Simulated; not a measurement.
# SiB2Ni6, r2SCAN: a self-consistent calculation at fixed positions

Program: an electronic-structure code (development build), plane waves with its own PAW datasets. The cell is a known structure type with other elements put in, at an estimated volume. It was generated, and needn't be a real material.

## Input

Lengths are in Å, energies in eV and positions fractional. Keys for the starting density, mixing and convergence are left out.

```yaml
crystal:
  lattice:
    - [6.002018, 0.0, 0.0]
    - [-3.001009, 5.197905, 0.0]
    - [0.0, 0.0, 2.846166]
  atoms:
    - { symbol: Si, position: [0.0, 0.0, 0.5] }
    - { symbol: B, position: [0.3333, 0.6667, 0.0] }
    - { symbol: B, position: [0.6667, 0.3333, 0.0] }
    - { symbol: Ni, position: [0.608, 0.0, 0.5] }
    - { symbol: Ni, position: [0.392, 0.392, 0.5] }
    - { symbol: Ni, position: [0.0, 0.608, 0.5] }
    - { symbol: Ni, position: [0.247, 0.0, 0.0] }
    - { symbol: Ni, position: [0.753, 0.753, 0.0] }
    - { symbol: Ni, position: [0.0, 0.247, 0.0] }
kpoints:
  mp_grid: { grid: [4, 4, 6], shift: [0.0, 0.0, 0.0] }
magnetization:
  spin_polarized: false
scf:
  occupations: { method: gaussian, width: 0.0551 }
  lower_state_search: "off"
hamiltonian:
  pseudopotentials: { kind: paw }
  xc: r2scan
basis:
  ecutwfc: 500
```

## Result

- Free energy: -36023.8116 eV per cell, -4002.6457 eV per atom (its zero depends on the PAW datasets)
- Energy extrapolated to zero smearing: -36023.8084 eV per cell
- Valence electrons: 118
- k-points at the start of the run: 28
- Spin: not polarised

Electrons near each atom are the smooth valence density's integral over a sphere (radii in Å: Si 1.40, B 1.15, Ni 1.38). The spheres may overlap, only waves up to 11 Å⁻¹ are summed, and the values aren't ionic charges.

| Atom | Electrons |
|---|---|
| Si 1 | 5.79 |
| B 2 | 2.59 |
| B 3 | 2.59 |
| Ni 4 | 17.99 |
| Ni 5 | 17.98 |
| Ni 6 | 17.99 |
| Ni 7 | 18.55 |
| Ni 8 | 18.55 |
| Ni 9 | 18.55 |

Long-wave Fourier components of the smooth valence density, as its integral over the cell times exp(-iG·r), in electrons:

| h k l | d, Å | Re | Im |
|---|---|---|---|
| 0 1 0 | 5.198 | 8.25 | 0.00 |
| 1 0 0 | 5.198 | 8.25 | 0.00 |
| 1 -1 0 | 5.198 | 8.24 | 0.00 |
| 1 1 0 | 3.001 | -27.7 | 3.71 |
| 1 -2 0 | 3.001 | -27.7 | 3.71 |
| 2 -1 0 | 3.001 | -27.7 | -3.71 |
| 0 0 1 | 2.846 | 1.44 | 0.00 |
| 0 2 0 | 2.599 | 5.03 | 0.00 |
| 2 0 0 | 2.599 | 5.03 | 0.00 |
| 2 -2 0 | 2.599 | 5.03 | 0.00 |
| 0 1 1 | 2.496 | 18.2 | 0.00 |
| 0 1 -1 | 2.496 | 18.2 | 0.00 |
| 1 0 1 | 2.496 | 18.2 | 0.00 |
| 1 0 -1 | 2.496 | 18.2 | 0.00 |

This state isn't known to be the ground state.
